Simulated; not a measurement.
# Ru4Al4, a composed functional: a self-consistent calculation at fixed positions

Program: an electronic-structure code (development build), plane waves with its own PAW datasets. The cell is a slab in vacuum. It was generated, and needn't be a real material.

## Input

Lengths are in Å, energies in eV and positions fractional. Keys for the starting density, mixing and convergence are left out.

```yaml
crystal:
  lattice:
    - [4.340967, 0.0, 0.0]
    - [-0.213277, 2.898819, 0.0]
    - [0.0, 0.0, 23.2801941]
  atoms:
    - { symbol: Ru, position: [0.249832, 0.45311, 0.36511723] }
    - { symbol: Ru, position: [0.743237, 0.445754, 0.45403974] }
    - { symbol: Ru, position: [0.193858, 0.369578, 0.54178171] }
    - { symbol: Ru, position: [0.676918, 0.419422, 0.63488277] }
    - { symbol: Al, position: [0.744695, 0.008705, 0.37304916] }
    - { symbol: Al, position: [0.182094, 0.071609, 0.44374336] }
    - { symbol: Al, position: [0.701778, 0.003186, 0.53192645] }
    - { symbol: Al, position: [0.246849, 0.862861, 0.63390052] }
kpoints:
  mp_grid: { grid: [4, 6, 1], shift: [0.0, 0.5, 0.0] }
magnetization:
  spin_polarized: false
scf:
  occupations: { method: fermi_dirac }
  lower_state_search: "off"
hamiltonian:
  pseudopotentials: { kind: paw }
  xc: { exchange: pbe, correlation: pbe }
efield:
  axis: 3
  dipole_correction: true
  amplitude: -0.107
basis:
  ecutwfc: 420
```

## Result

- Free energy: -25663.3138 eV per cell, -3207.9142 eV per atom (its zero depends on the PAW datasets)
- Energy extrapolated to zero smearing: -25663.2094 eV per cell
- Valence electrons: 76
- k-points at the start of the run: 12
- Spin: not polarised

Electrons near each atom are the smooth valence density's integral over a sphere (radii in Å: Ru 1.40, Al 1.40). The spheres may overlap, only waves up to 11 Å⁻¹ are summed, and the values aren't ionic charges.

| Atom | Electrons |
|---|---|
| Ru 1 | 15.39 |
| Ru 2 | 15.83 |
| Ru 3 | 15.39 |
| Ru 4 | 15.15 |
| Al 5 | 2.76 |
| Al 6 | 3.33 |
| Al 7 | 2.98 |
| Al 8 | 2.52 |

Long-wave Fourier components of the smooth valence density, as its integral over the cell times exp(-iG·r), in electrons:

| h k l | d, Å | Re | Im |
|---|---|---|---|
| 0 0 1 | 23.280 | -61.1 | -0.73 |
| 0 0 2 | 11.640 | 26.7 | 1.42 |
| 0 0 3 | 7.760 | 4.87 | -1.80 |
| 0 0 4 | 5.820 | -16.6 | 1.58 |
| 0 0 5 | 4.656 | 8.29 | -0.76 |
| 1 0 0 | 4.329 | -1.60 | -0.48 |
| 1 0 1 | 4.256 | -9.84 | -3.08 |
| 1 0 -1 | 4.256 | 9.58 | 3.21 |
| 1 0 2 | 4.058 | 13.1 | 4.26 |
| 1 0 -2 | 4.058 | -5.21 | -2.64 |
| 0 0 6 | 3.880 | 6.60 | -0.32 |
| 1 0 3 | 3.781 | -2.77 | -1.63 |
| 1 0 -3 | 3.781 | -10.8 | -1.05 |
| 1 0 4 | 3.474 | -16.0 | -3.37 |

This state isn't known to be the ground state.
